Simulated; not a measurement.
# N2CLi2, B3LYP: a self-consistent calculation at fixed positions

Program: an electronic-structure code (development build), plane waves with its own PAW datasets. The cell is strained, with displaced atoms. It was generated, and needn't be a real material.

## Input

Lengths are in Å, energies in eV and positions fractional. Keys for the starting density, mixing and convergence are left out.

```yaml
crystal:
  lattice:
    - [0.006994, 3.813947, -0.02551]
    - [3.615921, 0.006994, -0.031761]
    - [1.848792, 1.940456, -4.376121]
  atoms:
    - { symbol: "N", position: [0.152035, 0.150022, 0.716881] }
    - { symbol: "N", position: [0.830947, 0.838445, 0.293058] }
    - { symbol: C, position: [0.982591, 0.008303, 0.010451] }
    - { symbol: Li, position: [0.7543, 0.215271, 0.490798] }
    - { symbol: Li, position: [0.244339, 0.762122, 0.494202] }
kpoints:
  mp_grid: { grid: [3, 4, 3], shift: [0, 0, 0] }
magnetization:
  spin_polarized: false
scf:
  occupations: { method: fermi_dirac }
hamiltonian:
  pseudopotentials: { kind: paw }
  xc: b3lyp
basis:
  ecutwfc: 420
```

## Result

The hybrid ran on the mesh above. Its free energy and density were then corrected to a 5×5×4 mesh, by adding the change that a BLYP run showed between the two meshes.

- Free energy: -1437.7070 eV per cell, -287.5414 eV per atom (its zero depends on the PAW datasets)
- Valence electrons: 20
- k-points at the start of the run: 19
- Spin: not polarised

Electrons near each atom are the smooth valence density's integral over a sphere (radii in Å: N 1.02, C 1.06, Li 1.40). The spheres may overlap, only waves up to 11 Å⁻¹ are summed, and the values aren't ionic charges.

| Atom | Electrons |
|---|---|
| N 1 | 5.28 |
| N 2 | 5.39 |
| C 3 | 5.05 |
| Li 4 | 3.33 |
| Li 5 | 3.29 |

Long-wave Fourier components of the smooth valence density, as the integral over the cell of the density times exp(-iG·r), in electrons:

| h k l | d, Å | Re | Im |
|---|---|---|---|
| 0 0 1 | 4.347 | -3.76 | -0.28 |
| 1 0 1 | 3.510 | 7.87 | 0.22 |
| 1 0 0 | 3.475 | 6.70 | 0.49 |
| 0 1 1 | 3.359 | 6.90 | -0.33 |
| 0 1 0 | 3.318 | 7.13 | 0.09 |
| 1 1 1 | 2.628 | 4.44 | -0.08 |
| 1 -1 0 | 2.619 | 4.49 | 0.63 |
| 1 0 2 | 2.322 | -3.16 | -0.02 |
| 1 0 -1 | 2.292 | -3.73 | -0.15 |
| 0 1 2 | 2.280 | -2.66 | -0.05 |
| 1 1 2 | 2.271 | 4.24 | 0.40 |
| 1 -1 -1 | 2.247 | 3.14 | -0.10 |
| 0 1 -1 | 2.242 | -3.84 | -0.27 |
| 1 -1 1 | 2.240 | 3.52 | 0.03 |

This state isn't known to be the ground state.
